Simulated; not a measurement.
# Au10Mn4, PBE: a self-consistent calculation at fixed positions

Program: an electronic-structure code (development build), plane waves with its own PAW datasets. The cell matches entry 2310085 of the Crystallography Open Database, at 1.015 times its volume per atom.

## Input

Lengths are in Å, energies in eV and positions fractional. Keys for the starting density, mixing and convergence are left out.

```yaml
crystal:
  lattice:
    - [9.234843, 0.0, 0.0]
    - [0.0, 3.974159, 0.0]
    - [-0.856756, 0.0, 6.455425]
  atoms:
    - { symbol: Au, position: [0.4286, 0.0, 0.2858] }
    - { symbol: Au, position: [0.9286, 0.5, 0.2858] }
    - { symbol: Mn, position: [0.5, 0.5, 0.0] }
    - { symbol: Au, position: [0.5714, 0.0, 0.7143] }
    - { symbol: Au, position: [0.2143, 0.5, 0.1429] }
    - { symbol: Mn, position: [0.0, 0.0, 0.0] }
    - { symbol: Au, position: [0.2858, 0.0, 0.8571] }
    - { symbol: Au, position: [0.0714, 0.5, 0.7143] }
    - { symbol: Au, position: [0.7143, 0.0, 0.1429] }
    - { symbol: Mn, position: [0.6429, 0.5, 0.4286] }
    - { symbol: Mn, position: [0.1429, 0.0, 0.4286] }
    - { symbol: Au, position: [0.3571, 0.5, 0.5714] }
    - { symbol: Au, position: [0.8571, 0.0, 0.5714] }
    - { symbol: Au, position: [0.7857, 0.5, 0.8571] }
kpoints:
  mp_grid: { grid: [2, 5, 3], shift: [0.5, 0.0, 0.0] }
magnetization:
  spin_polarized: false
scf:
  occupations: { method: gaussian, width: 0.2178 }
  lower_state_search: "off"
hamiltonian:
  pseudopotentials: { kind: paw }
  xc: pbe
basis:
  ecutwfc: 420
```

## Result

- Free energy: -147082.1711 eV per cell, -10505.8694 eV per atom (its zero depends on the PAW datasets)
- Energy extrapolated to zero smearing: -147081.7747 eV per cell
- Valence electrons: 250
- k-points at the start of the run: 9
- Spin: not polarised

Electrons near each atom are the smooth valence density's integral over a sphere (radii in Å: Au 1.40, Mn 1.40). The spheres may overlap, only waves up to 11 Å⁻¹ are summed, and the values aren't ionic charges.

| Atom | Electrons |
|---|---|
| Au 1 | 17.85 |
| Au 2 | 17.85 |
| Mn 3 | 14.14 |
| Au 4 | 17.85 |
| Au 5 | 17.85 |
| Mn 6 | 14.14 |
| Au 7 | 17.86 |
| Au 8 | 17.85 |
| Au 9 | 17.85 |
| Mn 10 | 14.14 |
| Mn 11 | 14.14 |
| Au 12 | 17.86 |
| Au 13 | 17.86 |
| Au 14 | 17.86 |

Long-wave Fourier components of the smooth valence density, as its integral over the cell times exp(-iG·r), in electrons:

| h k l | d, Å | Re | Im |
|---|---|---|---|
| 0 0 1 | 6.455 | -0.68 | 2.82 |
| 2 0 0 | 4.577 | -4.09 | 5.13 |
| 2 0 -1 | 3.990 | -7.40 | -3.60 |
| 1 1 0 | 3.646 | -6.59 | 3.17 |
| 1 -1 0 | 3.646 | -6.59 | 3.17 |
| 2 0 1 | 3.522 | -2.99 | -3.76 |
| 1 1 -1 | 3.248 | -2.56 | -3.19 |
| 1 -1 -1 | 3.248 | -2.56 | -3.19 |
| 0 0 2 | 3.228 | -5.29 | -2.51 |
| 1 1 1 | 3.105 | -0.27 | -1.35 |
| 1 -1 1 | 3.105 | -0.27 | -1.35 |
| 3 0 0 | 3.051 | 0.02 | -0.01 |
| 3 0 -1 | 2.911 | 0.00 | -0.02 |
| 2 0 -2 | 2.818 | -0.20 | 0.98 |

This state isn't known to be the ground state.
